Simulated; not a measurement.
# Yb8P8, a composed functional +U: a self-consistent calculation at fixed positions

Program: an electronic-structure code (development build), plane waves with its own PAW datasets. The cell is a known structure type with other elements put in, then strained and with its atoms displaced. It was generated, and needn't be a real material.

## Input

Lengths are in Å, energies in eV and positions fractional. Keys for the starting density, mixing and convergence are left out.

```yaml
crystal:
  lattice:
    - [6.185742, -0.020814, 0.019599]
    - [-0.01842, 5.459321, -0.03327]
    - [0.856085, -0.063669, 9.784776]
  atoms:
    - { symbol: Yb, position: [0.902118, 0.352017, 0.341711] }
    - { symbol: Yb, position: [0.57623, 0.852669, 0.182329] }
    - { symbol: Yb, position: [0.102468, 0.654147, 0.655032] }
    - { symbol: Yb, position: [0.382065, 0.090398, 0.836395] }
    - { symbol: Yb, position: [0.187984, 0.654877, 0.983043] }
    - { symbol: Yb, position: [0.260269, 0.197418, 0.479469] }
    - { symbol: Yb, position: [0.791785, 0.309003, 0.987131] }
    - { symbol: Yb, position: [0.720034, 0.854599, 0.511064] }
    - { symbol: P, position: [0.051055, 0.883456, 0.275008] }
    - { symbol: P, position: [0.498771, 0.45504, 0.228352] }
    - { symbol: P, position: [0.01295, 0.138584, 0.707978] }
    - { symbol: P, position: [0.580301, 0.642854, 0.794688] }
    - { symbol: P, position: [0.164018, 0.170262, 0.098152] }
    - { symbol: P, position: [0.283176, 0.678871, 0.36164] }
    - { symbol: P, position: [0.858273, 0.8094, 0.888096] }
    - { symbol: P, position: [0.662726, 0.366308, 0.605298] }
kpoints:
  mp_grid: { grid: [3, 4, 2], shift: [0.5, 0.0, 0.5] }
magnetization:
  spin_polarized: false
scf:
  occupations: { method: gaussian, width: 0.0128 }
hamiltonian:
  pseudopotentials: { kind: paw }
  xc: { exchange: r2scan, correlation: pbe }
  hubbard:
    projectors: all-electron-ortho-atomic
    sites: [{ species: Yb, l: f, u_eff: 5.19 }]
basis:
  ecutwfc: 500
```

## Result

- Free energy: -116508.1326 eV per cell, -7281.7583 eV per atom (its zero depends on the PAW datasets)
- Energy extrapolated to zero smearing: -116508.1322 eV per cell
- Valence electrons: 232
- k-points at the start of the run: 12
- Spin: not polarised

Electrons near each atom are the smooth valence density's integral over a sphere (radii in Å: Yb 1.40, P 1.39). The spheres may overlap, only waves up to 11 Å⁻¹ are summed, and the values aren't ionic charges.

| Atom | Electrons |
|---|---|
| Yb 1 | 22.26 |
| Yb 2 | 22.44 |
| Yb 3 | 22.25 |
| Yb 4 | 22.24 |
| Yb 5 | 22.33 |
| Yb 6 | 22.29 |
| Yb 7 | 22.22 |
| Yb 8 | 22.19 |
| P 9 | 4.90 |
| P 10 | 4.98 |
| P 11 | 4.67 |
| P 12 | 4.74 |
| P 13 | 4.61 |
| P 14 | 5.12 |
| P 15 | 4.84 |
| P 16 | 4.55 |

Eigenvalues of the Hubbard occupation matrices (for one spin):

- Yb 1 4f: 0.99 0.99 0.99 0.99 0.99 0.99 0.99
- Yb 2 4f: 0.97 0.99 0.99 0.99 0.99 0.99 0.99
- Yb 3 4f: 0.98 0.99 0.99 0.99 0.99 0.99 0.99
- Yb 4 4f: 0.98 0.99 0.99 0.99 0.99 0.99 0.99
- Yb 5 4f: 0.98 0.99 0.99 0.99 0.99 0.99 0.99
- Yb 6 4f: 0.98 0.99 0.99 0.99 0.99 0.99 0.99
- Yb 7 4f: 0.99 0.99 0.99 0.99 0.99 0.99 0.99
- Yb 8 4f: 0.99 0.99 0.99 0.99 0.99 0.99 1.00

Long-wave Fourier components of the smooth valence density, as its integral over the cell times exp(-iG·r), in electrons:

| h k l | d, Å | Re | Im |
|---|---|---|---|
| 0 0 1 | 9.781 | -3.39 | 0.84 |
| 1 0 0 | 6.160 | 10.2 | -5.06 |
| 0 1 0 | 5.459 | 4.38 | 2.64 |
| 1 0 1 | 5.439 | 13.5 | 3.46 |
| 1 0 -1 | 5.013 | -39.6 | -6.48 |
| 0 0 2 | 4.891 | 30.6 | 12.6 |
| 0 1 -1 | 4.792 | -1.84 | -0.58 |
| 0 1 1 | 4.742 | -13.3 | 5.43 |
| 1 -1 0 | 4.097 | -39.9 | 7.05 |
| 1 1 0 | 4.074 | -34.9 | -6.70 |
| 1 0 2 | 4.011 | 18.9 | 4.43 |
| 1 -1 1 | 3.876 | -6.32 | -10.5 |
| 1 1 1 | 3.830 | 3.47 | -4.12 |
| 1 1 -1 | 3.695 | 69.2 | -5.43 |

This state isn't known to be the ground state.
